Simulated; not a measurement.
# Mg2Fe4O8, r2SCAN: a self-consistent calculation at fixed positions

Program: an electronic-structure code (development build), plane waves with its own PAW datasets. The cell matches entry 1011245 of the Crystallography Open Database, at 1.004 times its volume per atom.

## Input

Lengths are in Å, energies in eV and positions fractional. Keys for the starting density, mixing and convergence are left out.

```yaml
crystal:
  lattice:
    - [0.0, 4.185127, 4.185127]
    - [4.185127, 0.0, 4.185127]
    - [4.185127, 4.185127, 0.0]
  atoms:
    - { symbol: Mg, position: [0.0, 0.0, 0.0] }
    - { symbol: Mg, position: [0.25, 0.25, 0.25] }
    - { symbol: Fe, position: [0.625, 0.625, 0.625] }
    - { symbol: Fe, position: [0.125, 0.625, 0.625] }
    - { symbol: Fe, position: [0.625, 0.625, 0.125] }
    - { symbol: Fe, position: [0.625, 0.125, 0.625] }
    - { symbol: O, position: [0.375, 0.375, 0.375] }
    - { symbol: O, position: [0.375, 0.875, 0.875] }
    - { symbol: O, position: [0.375, 0.375, 0.875] }
    - { symbol: O, position: [0.875, 0.375, 0.875] }
    - { symbol: O, position: [0.875, 0.375, 0.375] }
    - { symbol: O, position: [0.875, 0.875, 0.875] }
    - { symbol: O, position: [0.375, 0.875, 0.375] }
    - { symbol: O, position: [0.875, 0.875, 0.375] }
kpoints:
  mp_grid: { grid: [4, 4, 4], shift: [0.0, 0.0, 0.0] }
magnetization:
  spin_polarized: false
scf:
  occupations: { method: fermi_dirac, width: 0.0103 }
  lower_state_search: "off"
hamiltonian:
  pseudopotentials: { kind: paw }
  xc: r2scan
basis:
  ecutwfc: 500
```

## Result

- Free energy: -26342.7328 eV per cell, -1881.6238 eV per atom (its zero depends on the PAW datasets)
- Energy extrapolated to zero smearing: -26342.7240 eV per cell
- Valence electrons: 132
- k-points at the start of the run: 8
- Spin: not polarised

Electrons near each atom are the smooth valence density's integral over a sphere (radii in Å: Mg 1.40, Fe 1.40, O 0.95). The spheres may overlap, only waves up to 11 Å⁻¹ are summed, and the values aren't ionic charges.

| Atom | Electrons |
|---|---|
| Mg 1 | 10.97 |
| Mg 2 | 10.97 |
| Fe 3 | 15.66 |
| Fe 4 | 15.66 |
| Fe 5 | 15.66 |
| Fe 6 | 15.66 |
| O 7 | 5.68 |
| O 8 | 5.68 |
| O 9 | 5.68 |
| O 10 | 5.68 |
| O 11 | 5.68 |
| O 12 | 5.68 |
| O 13 | 5.68 |
| O 14 | 5.68 |

Long-wave Fourier components of the smooth valence density, as its integral over the cell times exp(-iG·r), in electrons:

| h k l | d, Å | Re | Im |
|---|---|---|---|
| 0 0 1 | 4.833 | -10.9 | 10.9 |
| 0 1 0 | 4.833 | -10.9 | 10.9 |
| 1 0 0 | 4.833 | -10.9 | 10.9 |
| 1 1 1 | 4.833 | -10.9 | -10.9 |
| 0 1 -1 | 2.959 | 14.1 | 0.00 |
| 1 0 -1 | 2.959 | 14.1 | 0.00 |
| 1 1 2 | 2.959 | 14.1 | 0.00 |
| 1 2 1 | 2.959 | 14.1 | 0.00 |
| 1 -1 0 | 2.959 | 14.1 | 0.00 |
| 2 1 1 | 2.959 | 14.1 | 0.00 |
| 0 1 2 | 2.524 | 21.0 | 21.0 |
| 0 2 1 | 2.524 | 21.0 | 21.0 |
| 1 0 2 | 2.524 | 21.0 | 21.0 |
| 1 1 -1 | 2.524 | 21.0 | -21.0 |

This state isn't known to be the ground state.
